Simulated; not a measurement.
# AgAlSe2, PBE: a self-consistent calculation at fixed positions

Program: an electronic-structure code (development build), plane waves with its own PAW datasets. The cell is a known structure type with other elements put in, then strained and with its atoms displaced. It was generated, and needn't be a real material.

## Input

Lengths are in Å, energies in eV and positions fractional. Keys for the starting density, mixing and convergence are left out.

```yaml
crystal:
  lattice:
    - [3.640992, -0.077223, -0.014118]
    - [-1.887373, 3.032818, 0.083087]
    - [-0.02759, 0.171565, 7.010593]
  atoms:
    - { symbol: Ag, position: [0.320565, 0.697404, 0.540746] }
    - { symbol: Al, position: [0.983528, 0.989372, 0.998792] }
    - { symbol: Se, position: [0.297202, 0.662595, 0.167596] }
    - { symbol: Se, position: [0.669496, 0.374959, 0.801275] }
kpoints:
  mp_grid: { grid: [6, 6, 3], shift: [0.0, 0.0, 0.5] }
magnetization:
  spin_polarized: false
scf:
  occupations: { method: fermi_dirac }
  lower_state_search: "off"
hamiltonian:
  pseudopotentials: { kind: paw }
  xc: pbe
basis:
  ecutwfc: 420
```

## Result

- Free energy: -19067.5771 eV per cell, -4766.8943 eV per atom (its zero depends on the PAW datasets)
- Energy extrapolated to zero smearing: -19067.5766 eV per cell
- Valence electrons: 54
- k-points at the start of the run: 56
- Spin: not polarised

Electrons near each atom are the smooth valence density's integral over a sphere (radii in Å: Ag 1.40, Al 1.40, Se 1.40). The spheres may overlap, only waves up to 11 Å⁻¹ are summed, and the values aren't ionic charges.

| Atom | Electrons |
|---|---|
| Ag 1 | 17.97 |
| Al 2 | 2.68 |
| Se 3 | 15.37 |
| Se 4 | 15.33 |

Long-wave Fourier components of the smooth valence density, as the integral over the cell of the density times exp(-iG·r), in electrons:

| h k l | d, Å | Re | Im |
|---|---|---|---|
| 0 0 1 | 7.004 | -2.71 | 5.60 |
| 0 0 2 | 3.502 | -2.65 | -9.91 |
| 1 -1 0 | 3.170 | -19.4 | 6.80 |
| 1 0 0 | 3.050 | -13.5 | -12.4 |
| 0 1 0 | 2.989 | -17.0 | 13.6 |
| 1 -1 -1 | 2.923 | -10.1 | -8.81 |
| 1 -1 1 | 2.854 | 18.8 | -6.39 |
| 1 0 1 | 2.817 | -12.4 | 5.05 |
| 0 1 1 | 2.800 | 10.9 | -12.1 |
| 1 0 -1 | 2.776 | 16.7 | 11.8 |
| 0 1 -1 | 2.701 | -12.5 | -5.43 |
| 1 -1 -2 | 2.388 | -16.2 | 2.50 |
| 0 0 3 | 2.335 | -23.8 | 2.01 |
| 0 1 2 | 2.332 | 19.8 | 11.4 |

This state isn't known to be the ground state.
